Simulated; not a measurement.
# SrCoO3, RPBE +U: a self-consistent calculation at fixed positions

Program: an electronic-structure code (development build), plane waves with its own PAW datasets. The cell is a slab in vacuum. It was generated, and needn't be a real material.

## Input

Lengths are in Å, energies in eV and positions fractional. Keys for the starting density, mixing and convergence are left out.

```yaml
crystal:
  lattice:
    - [3.690462, 0.0, 0.0]
    - [0.070045, 3.828336, 0.0]
    - [0.0, 0.0, 18.95515781]
  atoms:
    - { symbol: Sr, position: [0.042556, 0.979587, 0.45065469] }
    - { symbol: Co, position: [0.497116, 0.552146, 0.55124465] }
    - { symbol: O, position: [0.545351, 0.048749, 0.55157324] }
    - { symbol: O, position: [0.484692, 0.552609, 0.44842676] }
    - { symbol: O, position: [0.017349, 0.57311, 0.54705747] }
kpoints:
  mp_grid: { grid: [5, 5, 1], shift: [0.5, 0.0, 0.0] }
magnetization:
  spin_polarized: true
scf:
  occupations: { method: gaussian, width: 0.198 }
hamiltonian:
  pseudopotentials: { kind: paw }
  xc: rpbe
  hubbard:
    projectors: all-electron-ortho-atomic
    sites: [{ species: Co, l: d, u_eff: 6.65 }]
efield:
  axis: 3
  dipole_correction: true
  amplitude: 0.152
basis:
  ecutwfc: 420
```

## Result

- Free energy: -10385.0862 eV per cell, -2077.0172 eV per atom (its zero depends on the PAW datasets)
- Energy extrapolated to zero smearing: -10385.0564 eV per cell
- Valence electrons: 45
- k-points at the start of the run: 13
- Spin: collinear
- Total spin moment of the cell: about 3.0 μB

Electrons near each atom are the smooth valence density's integral over a sphere (radii in Å: Sr 1.40, Co 1.39, O 0.95). The spheres may overlap, only waves up to 11 Å⁻¹ are summed, and the values aren't ionic charges. The spin moments are the program's own, from other spheres that don't overlap.

| Atom | Electrons | Spin moment, μB |
|---|---|---|
| Sr 1 | 8.16 | 0.00 |
| Co 2 | 17.44 | 2.26 |
| O 3 | 5.58 | 0.15 |
| O 4 | 5.62 | -0.02 |
| O 5 | 5.65 | 0.22 |

Eigenvalues of the Hubbard occupation matrices (spin up; spin down):

- Co 2 3d: 0.83 0.96 0.99 1.00 1.00; 0.08 0.15 0.24 0.82 0.99

Long-wave Fourier components of the smooth valence density, as its integral over the cell times exp(-iG·r), in electrons:

| h k l | d, Å | Re | Im |
|---|---|---|---|
| 0 0 1 | 18.955 | -42.3 | 4.13 |
| 0 0 2 | 9.478 | 34.7 | -7.80 |
| 0 0 3 | 6.318 | -23.8 | 10.6 |
| 0 0 4 | 4.739 | 11.4 | -12.2 |
| 0 1 0 | 3.828 | -11.6 | 7.53 |
| 0 0 5 | 3.791 | 0.49 | 12.4 |
| 0 1 1 | 3.753 | 10.2 | -11.1 |
| 0 1 -1 | 3.753 | 11.7 | -3.17 |
| 1 0 0 | 3.690 | -12.8 | -1.40 |
| 1 0 1 | 3.622 | 11.2 | -2.96 |
| 1 0 -1 | 3.622 | 12.9 | 5.60 |
| 0 1 2 | 3.550 | -7.76 | 13.3 |
| 0 1 -2 | 3.550 | -10.7 | -1.43 |
| 1 0 2 | 3.438 | -8.35 | 6.84 |

A later search on this cell and these settings reached a state 15 meV per atom lower, so the state above isn't the ground state.
